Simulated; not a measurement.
# K2Ni2I6, a composed functional: a self-consistent calculation at fixed positions

Program: an electronic-structure code (development build), plane waves with its own PAW datasets. The cell is a known structure type with other elements put in, then strained and with its atoms displaced. It was generated, and needn't be a real material.

## Input

Lengths are in Å, energies in eV and positions fractional. Keys for the starting density, mixing and convergence are left out.

```yaml
crystal:
  lattice:
    - [7.809888, 0.09208, 0.091692]
    - [-3.8252, 6.852759, -0.08302]
    - [0.076815, -0.03596, 6.495702]
  atoms:
    - { symbol: K, position: [0.300169, 0.690551, 0.73838] }
    - { symbol: K, position: [0.627526, 0.337043, 0.257427] }
    - { symbol: Ni, position: [0.963345, 0.981852, 0.99039] }
    - { symbol: Ni, position: [0.998907, 0.97425, 0.498481] }
    - { symbol: I, position: [0.162953, 0.362571, 0.296571] }
    - { symbol: I, position: [0.82066, 0.169578, 0.754949] }
    - { symbol: I, position: [0.720706, 0.872908, 0.189646] }
    - { symbol: I, position: [0.805631, 0.660188, 0.762629] }
    - { symbol: I, position: [0.168616, 0.853562, 0.210948] }
    - { symbol: I, position: [0.279691, 0.126885, 0.769882] }
kpoints:
  mp_grid: { grid: [2, 2, 2], shift: [0, 0, 0] }
magnetization:
  spin_polarized: false
scf:
  occupations: { method: fermi_dirac }
hamiltonian:
  pseudopotentials: { kind: paw }
  xc: { preset: r2scan0, exx: 0.093 }
basis:
  ecutwfc: 500
```

## Result

The hybrid ran on the mesh above. Its free energy and density were then corrected to a 3×3×3 mesh, by adding the change that an r2SCAN run showed between the two meshes.

- Free energy: -59946.3919 eV per cell, -5994.6392 eV per atom (its zero depends on the PAW datasets)
- Valence electrons: 156
- k-points at the start of the run: 8
- Spin: not polarised

Electrons near each atom are the smooth valence density's integral over a sphere (radii in Å: K 1.40, Ni 1.38, I 1.40). The spheres may overlap, only waves up to 11 Å⁻¹ are summed, and the values aren't ionic charges.

| Atom | Electrons |
|---|---|
| K 1 | 7.79 |
| K 2 | 7.79 |
| Ni 3 | 17.96 |
| Ni 4 | 17.21 |
| I 5 | 15.10 |
| I 6 | 15.10 |
| I 7 | 15.39 |
| I 8 | 15.14 |
| I 9 | 15.14 |
| I 10 | 15.17 |

Long-wave Fourier components of the smooth valence density, as its integral over the cell times exp(-iG·r), in electrons:

| h k l | d, Å | Re | Im |
|---|---|---|---|
| 0 1 0 | 6.897 | 46.3 | 5.27 |
| 1 0 0 | 6.864 | 47.2 | 3.89 |
| 1 -1 0 | 6.726 | 42.0 | -2.32 |
| 0 0 1 | 6.494 | 7.42 | 2.80 |
| 0 1 -1 | 4.755 | 1.82 | 5.25 |
| 1 0 1 | 4.754 | -12.2 | 9.34 |
| 1 -1 1 | 4.734 | 12.5 | -1.01 |
| 0 1 1 | 4.702 | 16.7 | 9.82 |
| 1 0 -1 | 4.682 | 9.73 | 8.43 |
| 1 -1 -1 | 4.612 | -8.04 | 0.51 |
| 1 1 0 | 4.003 | 20.8 | 7.84 |
| 1 -2 0 | 3.922 | 16.7 | -10.3 |
| 2 -1 0 | 3.903 | 16.4 | 12.3 |
| 0 2 0 | 3.449 | 4.96 | 11.3 |

This state isn't known to be the ground state.
